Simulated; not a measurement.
# P2Ag6O8, a composed functional: a self-consistent calculation at fixed positions

Program: an electronic-structure code (development build), plane waves with its own PAW datasets. The cell is a slab in vacuum. It was generated, and needn't be a real material.

## Input

Lengths are in Å, energies in eV and positions fractional. Keys for the starting density, mixing and convergence are left out.

```yaml
crystal:
  lattice:
    - [6.245643, 0.0, 0.0]
    - [-0.373699, -8.450776, 0.0]
    - [0.0, 0.0, 20.30056906]
  atoms:
    - { symbol: P, position: [0.003212, 0.944458, 0.41968112] }
    - { symbol: P, position: [0.496895, 0.437315, 0.4209487] }
    - { symbol: Ag, position: [0.247824, 0.201043, 0.53077419] }
    - { symbol: Ag, position: [0.994783, 0.573978, 0.47551303] }
    - { symbol: Ag, position: [0.745369, 0.198151, 0.52916264] }
    - { symbol: Ag, position: [0.985859, 0.819301, 0.58123155] }
    - { symbol: Ag, position: [0.488255, 0.81448, 0.47468396] }
    - { symbol: Ag, position: [0.501015, 0.577931, 0.58129253] }
    - { symbol: O, position: [0.349741, 0.953863, 0.57009394] }
    - { symbol: O, position: [0.150549, 0.774335, 0.42307687] }
    - { symbol: O, position: [0.660428, 0.584388, 0.41870748] }
    - { symbol: O, position: [0.837238, 0.95111, 0.48702063] }
    - { symbol: O, position: [0.655407, 0.283445, 0.42499674] }
    - { symbol: O, position: [0.835552, 0.460413, 0.567382] }
    - { symbol: O, position: [0.352096, 0.44317, 0.48912345] }
    - { symbol: O, position: [0.139476, 0.094783, 0.42482751] }
kpoints:
  mp_grid: { grid: [3, 2, 1], shift: [0.0, 0.5, 0.0] }
magnetization:
  spin_polarized: false
scf:
  occupations: { method: fermi_dirac }
  lower_state_search: "off"
hamiltonian:
  pseudopotentials: { kind: paw }
  xc: { exchange: { rpbe: 0.45, rpw86: 0.55 }, correlation: lyp }
efield:
  axis: 3
  dipole_correction: true
  amplitude: 0.036
basis:
  ecutwfc: 420
```

## Result

- Free energy: -51795.3074 eV per cell, -3237.2067 eV per atom (its zero depends on the PAW datasets)
- Energy extrapolated to zero smearing: -51795.2081 eV per cell
- Valence electrons: 172
- k-points at the start of the run: 3
- Spin: not polarised

Electrons near each atom are the smooth valence density's integral over a sphere (radii in Å: P 1.39, Ag 1.40, O 0.95). The spheres may overlap, only waves up to 11 Å⁻¹ are summed, and the values aren't ionic charges.

| Atom | Electrons |
|---|---|
| P 1 | 6.77 |
| P 2 | 6.87 |
| Ag 3 | 17.80 |
| Ag 4 | 17.85 |
| Ag 5 | 17.78 |
| Ag 6 | 17.74 |
| Ag 7 | 17.76 |
| Ag 8 | 17.77 |
| O 9 | 5.33 |
| O 10 | 5.61 |
| O 11 | 5.73 |
| O 12 | 5.65 |
| O 13 | 5.62 |
| O 14 | 5.36 |
| O 15 | 5.71 |
| O 16 | 5.80 |

Long-wave Fourier components of the smooth valence density, as its integral over the cell times exp(-iG·r), in electrons:

| h k l | d, Å | Re | Im |
|---|---|---|---|
| 0 0 1 | 20.301 | -159 | 7.78 |
| 0 0 2 | 10.150 | 125 | -13.5 |
| 0 1 0 | 8.451 | -6.41 | 14.5 |
| 0 1 1 | 7.802 | 3.36 | -11.7 |
| 0 1 -1 | 7.802 | 7.30 | -11.2 |
| 0 0 3 | 6.767 | -78.7 | 15.6 |
| 0 1 2 | 6.495 | -1.22 | 3.46 |
| 0 1 -2 | 6.495 | -3.78 | 3.82 |
| 1 0 0 | 6.239 | -0.43 | 1.93 |
| 1 0 1 | 5.964 | 0.03 | -2.18 |
| 1 0 -1 | 5.964 | 0.76 | -1.12 |
| 1 0 2 | 5.316 | 0.37 | 1.82 |
| 1 0 -2 | 5.316 | -0.98 | -0.02 |
| 0 1 3 | 5.282 | 2.54 | 7.92 |

This state isn't known to be the ground state.
